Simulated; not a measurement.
# NaScO2, PBE: a self-consistent calculation at fixed positions

Program: an electronic-structure code (development build), plane waves with its own PAW datasets. The cell is strained, with displaced atoms. It was generated, and needn't be a real material. It carries a charge of -1 e.

## Input

Lengths are in Å, energies in eV and positions fractional. Keys for the starting density, mixing and convergence are left out.

```yaml
crystal:
  lattice:
    - [3.21852, -0.007964, 0.024349]
    - [-1.616157, 2.763287, -0.02809]
    - [0.046308, -1.871014, 5.658904]
  atoms:
    - { symbol: Na, position: [0.50672, 0.985509, 0.500905], spin: 0.25 }
    - { symbol: Sc, position: [0.988685, 0.997185, 0.997332], spin: 0.25 }
    - { symbol: O, position: [0.269768, 0.529664, 0.784027], spin: 0.25 }
    - { symbol: O, position: [0.715953, 0.489161, 0.21213], spin: 0.25 }
kpoints:
  mp_grid: { grid: [7, 7, 3], shift: [0.5, 0.5, 0.0] }
magnetization:
  spin_polarized: true
scf:
  occupations: { method: fermi_dirac, width: 0.0351 }
hamiltonian:
  pseudopotentials: { kind: paw }
  xc: pbe
basis:
  ecutwfc: 420
total_charge: -1.0
```

## Result

- Free energy: -4752.5216 eV per cell, -1188.1304 eV per atom (its zero depends on the PAW datasets)
- Energy extrapolated to zero smearing: -4752.5167 eV per cell
- Valence electrons: 33
- k-points at the start of the run: 74
- Spin: collinear, with every site's spin moment under 0.01 μB

Electrons near each atom are the smooth valence density's integral over a sphere (radii in Å: Na 1.40, Sc 1.40, O 0.95). The spheres may overlap, only waves up to 11 Å⁻¹ are summed, and the values aren't ionic charges.

| Atom | Electrons |
|---|---|
| Na 1 | 8.55 |
| Sc 2 | 10.17 |
| O 3 | 5.73 |
| O 4 | 5.73 |

Long-wave Fourier components of the smooth valence density, as the integral over the cell of the density times exp(-iG·r), in electrons:

| h k l | d, Å | Re | Im |
|---|---|---|---|
| 0 0 1 | 5.647 | 3.67 | 0.23 |
| 0 0 2 | 2.824 | 4.65 | -0.06 |
| 1 0 0 | 2.741 | -1.90 | 0.63 |
| 1 -1 0 | 2.741 | -0.03 | 1.21 |
| 0 1 -1 | 2.728 | -1.27 | -0.56 |
| 1 -1 1 | 2.661 | 4.02 | -1.41 |
| 1 0 -1 | 2.631 | 3.73 | -0.19 |
| 0 1 0 | 2.615 | 3.77 | 1.16 |
| 1 0 1 | 2.328 | 17.7 | 0.55 |
| 0 1 -2 | 2.324 | 17.8 | -0.06 |
| 1 -1 -1 | 2.308 | 17.9 | 0.10 |
| 1 -1 2 | 2.172 | -4.12 | 0.81 |
| 1 0 -2 | 2.139 | -2.86 | 0.31 |
| 0 1 1 | 2.128 | -3.29 | -0.21 |

This state isn't known to be the ground state.
